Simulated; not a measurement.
# Lu2Zn2K4, PBE: a self-consistent calculation at fixed positions

Program: an electronic-structure code (development build), plane waves with its own PAW datasets. The cell is a known structure type with other elements put in, then strained and with its atoms displaced. It was generated, and needn't be a real material.

## Input

Lengths are in Å, energies in eV and positions fractional. Keys for the starting density, mixing and convergence are left out.

```yaml
crystal:
  lattice:
    - [5.064564, 3.986477, -0.09716]
    - [5.147354, -4.089043, -0.069302]
    - [0.099604, 0.020651, -6.217508]
  atoms:
    - { symbol: Lu, position: [0.758616, 0.290774, 0.744504] }
    - { symbol: Lu, position: [0.237114, 0.723867, 0.277709] }
    - { symbol: Zn, position: [0.493059, 0.524769, 0.008384] }
    - { symbol: Zn, position: [0.517374, 0.53126, 0.538875] }
    - { symbol: K, position: [0.271688, 0.042598, 0.788595] }
    - { symbol: K, position: [0.692829, 0.982351, 0.260139] }
    - { symbol: K, position: [0.02059, 0.287084, 0.244027] }
    - { symbol: K, position: [0.982547, 0.687809, 0.719662] }
kpoints:
  mp_grid: { grid: [3, 3, 3], shift: [0.5, 0.5, 0.0] }
magnetization:
  spin_polarized: false
scf:
  occupations: { method: fermi_dirac }
  lower_state_search: "off"
hamiltonian:
  pseudopotentials: { kind: paw }
  xc: pbe
basis:
  ecutwfc: 420
```

## Result

- Free energy: -42247.3819 eV per cell, -5280.9227 eV per atom (its zero depends on the PAW datasets)
- Energy extrapolated to zero smearing: -42247.2680 eV per cell
- Valence electrons: 110
- k-points at the start of the run: 14
- Spin: not polarised

Electrons near each atom are the smooth valence density's integral over a sphere (radii in Å: Lu 1.40, Zn 1.40, K 1.40). The spheres may overlap, only waves up to 11 Å⁻¹ are summed, and the values aren't ionic charges.

| Atom | Electrons |
|---|---|
| Lu 1 | 23.04 |
| Lu 2 | 22.99 |
| Zn 3 | 11.31 |
| Zn 4 | 11.44 |
| K 5 | 7.89 |
| K 6 | 7.87 |
| K 7 | 7.91 |
| K 8 | 7.93 |

Long-wave Fourier components of the smooth valence density, as its integral over the cell times exp(-iG·r), in electrons:

| h k l | d, Å | Re | Im |
|---|---|---|---|
| 0 1 0 | 6.396 | -20.9 | 2.76 |
| 1 0 0 | 6.270 | -7.57 | 0.22 |
| 0 0 1 | 6.215 | -4.18 | 2.06 |
| 1 1 0 | 5.103 | 49.8 | -6.27 |
| 0 1 1 | 4.490 | 31.3 | -10.1 |
| 1 0 1 | 4.471 | -31.6 | -1.83 |
| 0 1 -1 | 4.425 | -27.3 | 0.08 |
| 1 0 -1 | 4.359 | 28.0 | 0.26 |
| 1 -1 0 | 4.037 | -22.7 | 0.50 |
| 1 1 1 | 4.008 | 8.03 | -0.45 |
| 1 1 -1 | 3.883 | -14.3 | -3.12 |
| 1 -1 1 | 3.397 | 30.9 | 3.37 |
| 1 -1 -1 | 3.374 | -22.1 | -2.41 |
| 0 2 0 | 3.198 | -14.7 | -5.83 |

This state isn't known to be the ground state.
